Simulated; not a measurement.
# Pr6Si2O6, a composed functional: a self-consistent calculation at fixed positions

Program: an electronic-structure code (development build), plane waves with its own PAW datasets. The cell is a known structure type with other elements put in, at an estimated volume. It was generated, and needn't be a real material.

## Input

Lengths are in Å, energies in eV and positions fractional. Keys for the starting density, mixing and convergence are left out.

```yaml
crystal:
  lattice:
    - [0.0, 3.87538883, 0.0]
    - [6.59902973, -1.93769391, 0.0]
    - [-0.98104366, 1.93769391, -10.39025958]
  atoms:
    - { symbol: Pr, position: [0.11969, 0.79598, 0.5566] }
    - { symbol: Pr, position: [0.88031, 0.20402, 0.4434] }
    - { symbol: Pr, position: [0.3433, 0.89338, 0.20678] }
    - { symbol: Pr, position: [0.6567, 0.10662, 0.79322] }
    - { symbol: Pr, position: [0.87231, 0.6449, 0.90028] }
    - { symbol: Pr, position: [0.12769, 0.3551, 0.09972] }
    - { symbol: Si, position: [0.38102, 0.44304, 0.681] }
    - { symbol: Si, position: [0.61898, 0.55696, 0.319] }
    - { symbol: O, position: [0.3101, 0.0292, 0.409] }
    - { symbol: O, position: [0.6899, 0.9708, 0.591] }
    - { symbol: O, position: [0.3346, 0.6872, 0.018] }
    - { symbol: O, position: [0.6654, 0.3128, 0.982] }
    - { symbol: O, position: [0.935, 0.069, 0.199] }
    - { symbol: O, position: [0.065, 0.931, 0.801] }
kpoints:
  mp_grid: { grid: [5, 3, 2], shift: [0.5, 0.0, 0.5] }
magnetization:
  spin_polarized: false
scf:
  occupations: { method: fermi_dirac }
  lower_state_search: standard
hamiltonian:
  pseudopotentials: { kind: paw }
  xc: { exchange: r2scan, correlation: pbe }
basis:
  ecutwfc: 500
```

## Result

- Free energy: -46391.8368 eV per cell, -3313.7026 eV per atom (its zero depends on the PAW datasets)
- Energy extrapolated to zero smearing: -46391.1214 eV per cell
- Valence electrons: 122
- k-points at the start of the run: 15
- Spin: not polarised

Electrons near each atom are the smooth valence density's integral over a sphere (radii in Å: Pr 1.40, Si 1.40, O 0.95). The spheres may overlap, only waves up to 11 Å⁻¹ are summed, and the values aren't ionic charges.

| Atom | Electrons |
|---|---|
| Pr 1 | 10.46 |
| Pr 2 | 10.46 |
| Pr 3 | 10.57 |
| Pr 4 | 10.57 |
| Pr 5 | 10.52 |
| Pr 6 | 10.52 |
| Si 7 | 3.10 |
| Si 8 | 3.10 |
| O 9 | 5.83 |
| O 10 | 5.83 |
| O 11 | 5.77 |
| O 12 | 5.77 |
| O 13 | 5.77 |
| O 14 | 5.77 |

Long-wave Fourier components of the smooth valence density, as its integral over the cell times exp(-iG·r), in electrons:

| h k l | d, Å | Re | Im |
|---|---|---|---|
| 0 0 1 | 10.390 | 5.69 | 0.00 |
| 0 1 0 | 6.570 | 20.6 | 0.00 |
| 0 1 -1 | 5.805 | -12.7 | 0.00 |
| 0 1 1 | 5.331 | -25.0 | 0.00 |
| 0 0 2 | 5.195 | 6.63 | 0.00 |
| 0 1 -2 | 4.275 | -18.5 | 0.00 |
| 0 1 2 | 3.901 | -11.4 | 0.00 |
| 1 0 0 | 3.676 | 10.2 | 0.00 |
| 1 -1 1 | 3.676 | 10.2 | 0.00 |
| 1 0 1 | 3.642 | -15.7 | 0.00 |
| 1 -1 0 | 3.642 | -15.7 | 0.00 |
| 0 0 3 | 3.463 | -14.8 | 0.00 |
| 1 0 -1 | 3.312 | 11.3 | 0.00 |
| 1 -1 2 | 3.312 | 11.3 | 0.00 |

This state isn't known to be the ground state.
